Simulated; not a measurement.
# Ba2NiF2, r2SCAN: a self-consistent calculation at fixed positions

Program: an electronic-structure code (development build), plane waves with its own PAW datasets. The cell is a known structure type with other elements put in, at an estimated volume. It was generated, and needn't be a real material.

## Input

Lengths are in Å, energies in eV and positions fractional. Keys for the starting density, mixing and convergence are left out.

```yaml
crystal:
  lattice:
    - [0.0, 4.10273271, 0.0]
    - [4.10273271, 0.0, 0.0]
    - [2.05136586, 2.05136586, -6.45004494]
  atoms:
    - { symbol: Ba, position: [0.3443, 0.3443, 0.3114] }
    - { symbol: Ba, position: [0.6557, 0.6557, 0.6886] }
    - { symbol: Ni, position: [0.0, 0.0, 0.0] }
    - { symbol: F, position: [0.1411, 0.1411, 0.7178] }
    - { symbol: F, position: [0.8589, 0.8589, 0.2822] }
kpoints:
  mp_grid: { grid: [5, 5, 3], shift: [0.5, 0.5, 0.0] }
magnetization:
  spin_polarized: false
scf:
  occupations: { method: methfessel_paxton, width: 0.1139 }
  lower_state_search: "off"
hamiltonian:
  pseudopotentials: { kind: paw }
  xc: r2scan
basis:
  ecutwfc: 500
```

## Result

- Free energy: -19396.5479 eV per cell, -3879.3096 eV per atom (its zero depends on the PAW datasets)
- Energy extrapolated to zero smearing: -19396.5449 eV per cell
- Valence electrons: 52
- k-points at the start of the run: 24
- Spin: not polarised

Electrons near each atom are the smooth valence density's integral over a sphere (radii in Å: Ba 1.40, Ni 1.38, F 0.96). The spheres may overlap, only waves up to 11 Å⁻¹ are summed, and the values aren't ionic charges.

| Atom | Electrons |
|---|---|
| Ba 1 | 7.43 |
| Ba 2 | 7.43 |
| Ni 3 | 17.98 |
| F 4 | 6.77 |
| F 5 | 6.77 |

Long-wave Fourier components of the smooth valence density, as its integral over the cell times exp(-iG·r), in electrons:

| h k l | d, Å | Re | Im |
|---|---|---|---|
| 0 0 1 | 6.450 | 8.58 | 0.00 |
| 0 1 0 | 3.910 | 17.1 | 0.00 |
| 0 1 1 | 3.910 | 17.1 | 0.00 |
| 1 0 0 | 3.910 | 17.1 | 0.00 |
| 1 0 1 | 3.910 | 17.1 | 0.00 |
| 0 0 2 | 3.225 | -1.46 | 0.00 |
| 0 1 2 | 2.968 | 10.5 | 0.00 |
| 0 1 -1 | 2.968 | 10.5 | 0.00 |
| 1 0 2 | 2.968 | 10.5 | 0.00 |
| 1 0 -1 | 2.968 | 10.5 | 0.00 |
| 1 1 1 | 2.901 | 30.3 | 0.00 |
| 1 -1 0 | 2.901 | 30.3 | 0.00 |
| 1 -1 1 | 2.646 | 8.63 | 0.00 |
| 1 -1 -1 | 2.646 | 8.63 | 0.00 |

This state isn't known to be the ground state.
